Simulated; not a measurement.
# Pt4Si2, a composed functional: a self-consistent calculation at fixed positions

Program: an electronic-structure code (development build), plane waves with its own PAW datasets. The cell is strained, with displaced atoms. It was generated, and needn't be a real material.

## Input

Lengths are in Å, energies in eV and positions fractional. Keys for the starting density, mixing and convergence are left out.

```yaml
crystal:
  lattice:
    - [-2.010104, 2.016355, 3.030383]
    - [4.017029, 0.015187, -0.012159]
    - [2.040477, 6.03161, -2.998717]
  atoms:
    - { symbol: Pt, position: [0.130073, 0.230611, 0.591154] }
    - { symbol: Pt, position: [0.604844, 0.272313, 0.085713] }
    - { symbol: Pt, position: [0.325408, 0.706065, 0.87546] }
    - { symbol: Pt, position: [0.849584, 0.704194, 0.447333] }
    - { symbol: Si, position: [0.965366, 0.022695, 0.960846] }
    - { symbol: Si, position: [0.460343, 0.983334, 0.476907] }
kpoints:
  mp_grid: { grid: [3, 4, 2], shift: [0, 0, 0] }
magnetization:
  spin_polarized: false
scf:
  occupations: { method: fermi_dirac, width: 0.0181 }
hamiltonian:
  pseudopotentials: { kind: paw }
  xc:
    exchange: hjs_pbesol
    correlation: pbesol
    exx: { coeff: 0.161, omega: 0.256 }
basis:
  ecutwfc: 420
```

## Result

The hybrid ran on the mesh above. Its free energy and density were then corrected to a 5×5×3 mesh, by adding the change that a PBEsol run showed between the two meshes.

- Free energy: -50884.1458 eV per cell, -8480.6910 eV per atom (its zero depends on the PAW datasets)
- Valence electrons: 80
- k-points at the start of the run: 14
- Spin: not polarised

Electrons near each atom are the smooth valence density's integral over a sphere (radii in Å: Pt 1.40, Si 1.40). The spheres may overlap, only waves up to 11 Å⁻¹ are summed, and the values aren't ionic charges.

| Atom | Electrons |
|---|---|
| Pt 1 | 17.45 |
| Pt 2 | 17.09 |
| Pt 3 | 17.24 |
| Pt 4 | 17.46 |
| Si 5 | 3.90 |
| Si 6 | 4.18 |

Long-wave Fourier components of the smooth valence density, as the integral over the cell of the density times exp(-iG·r), in electrons:

| h k l | d, Å | Re | Im |
|---|---|---|---|
| 0 0 1 | 6.670 | -3.59 | 6.87 |
| 1 0 0 | 3.609 | 0.32 | -2.53 |
| 0 1 1 | 3.452 | -5.89 | -2.75 |
| 1 -1 0 | 3.443 | 2.25 | -4.46 |
| 1 0 1 | 3.360 | -3.97 | 1.17 |
| 1 -1 -1 | 3.353 | -5.69 | 0.35 |
| 0 0 2 | 3.335 | 22.4 | -1.08 |
| 0 1 0 | 3.334 | -4.25 | -0.77 |
| 1 0 -1 | 3.016 | -38.5 | -5.59 |
| 0 1 2 | 2.854 | -35.2 | -5.03 |
| 1 -1 1 | 2.832 | -36.4 | 0.50 |
| 1 -1 -2 | 2.687 | 9.68 | -1.34 |
| 0 1 -1 | 2.663 | 1.65 | -2.93 |
| 1 0 2 | 2.623 | 5.90 | 5.79 |

This state isn't known to be the ground state.
